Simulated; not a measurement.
# Ge2Co2Dy, PBEsol: a self-consistent calculation at fixed positions

Program: an electronic-structure code (development build), plane waves with its own PAW datasets. The cell is a known structure type with other elements put in, at an estimated volume. It was generated, and needn't be a real material.

## Input

Lengths are in Å, energies in eV and positions fractional. Keys for the starting density, mixing and convergence are left out.

```yaml
crystal:
  lattice:
    - [0.0, 3.974124, 0.0]
    - [3.974124, 0.0, 0.0]
    - [1.987062, 1.987062, -5.247109]
  atoms:
    - { symbol: Ge, position: [0.38, 0.38, 0.24] }
    - { symbol: Ge, position: [0.62, 0.62, 0.76] }
    - { symbol: Co, position: [0.75, 0.25, 0.5] }
    - { symbol: Co, position: [0.25, 0.75, 0.5] }
    - { symbol: Dy, position: [0.0, 0.0, 0.0] }
kpoints:
  mp_grid: { grid: [5, 5, 4], shift: [0.5, 0.5, 0.5] }
magnetization:
  spin_polarized: false
scf:
  occupations: { method: fermi_dirac }
  lower_state_search: "off"
hamiltonian:
  pseudopotentials: { kind: paw }
  xc: pbesol
basis:
  ecutwfc: 420
```

## Result

- Free energy: -29188.8455 eV per cell, -5837.7691 eV per atom (its zero depends on the PAW datasets)
- Energy extrapolated to zero smearing: -29188.4223 eV per cell
- Valence electrons: 82
- k-points at the start of the run: 30
- Spin: not polarised

Electrons near each atom are the smooth valence density's integral over a sphere (radii in Å: Ge 1.40, Co 1.39, Dy 1.40). The spheres may overlap, only waves up to 11 Å⁻¹ are summed, and the values aren't ionic charges.

| Atom | Electrons |
|---|---|
| Ge 1 | 13.24 |
| Ge 2 | 13.24 |
| Co 3 | 16.73 |
| Co 4 | 16.73 |
| Dy 5 | 17.84 |

Long-wave Fourier components of the smooth valence density, as its integral over the cell times exp(-iG·r), in electrons:

| h k l | d, Å | Re | Im |
|---|---|---|---|
| 0 0 1 | 5.247 | -12.3 | 0.00 |
| 0 1 0 | 3.717 | -1.25 | 0.00 |
| 0 1 1 | 3.717 | -1.25 | 0.00 |
| 1 0 0 | 3.717 | -1.25 | 0.00 |
| 1 0 1 | 3.717 | -1.25 | 0.00 |
| 1 1 1 | 2.810 | 6.31 | 0.00 |
| 1 -1 0 | 2.810 | 6.31 | 0.00 |
| 0 1 2 | 2.626 | 22.8 | 0.00 |
| 0 1 -1 | 2.626 | 22.8 | 0.00 |
| 1 0 2 | 2.626 | 22.8 | 0.00 |
| 1 0 -1 | 2.626 | 22.8 | 0.00 |
| 0 0 2 | 2.624 | 16.9 | 0.00 |
| 1 1 0 | 2.477 | 34.4 | 0.00 |
| 1 1 2 | 2.477 | 34.4 | 0.00 |

This state isn't known to be the ground state.
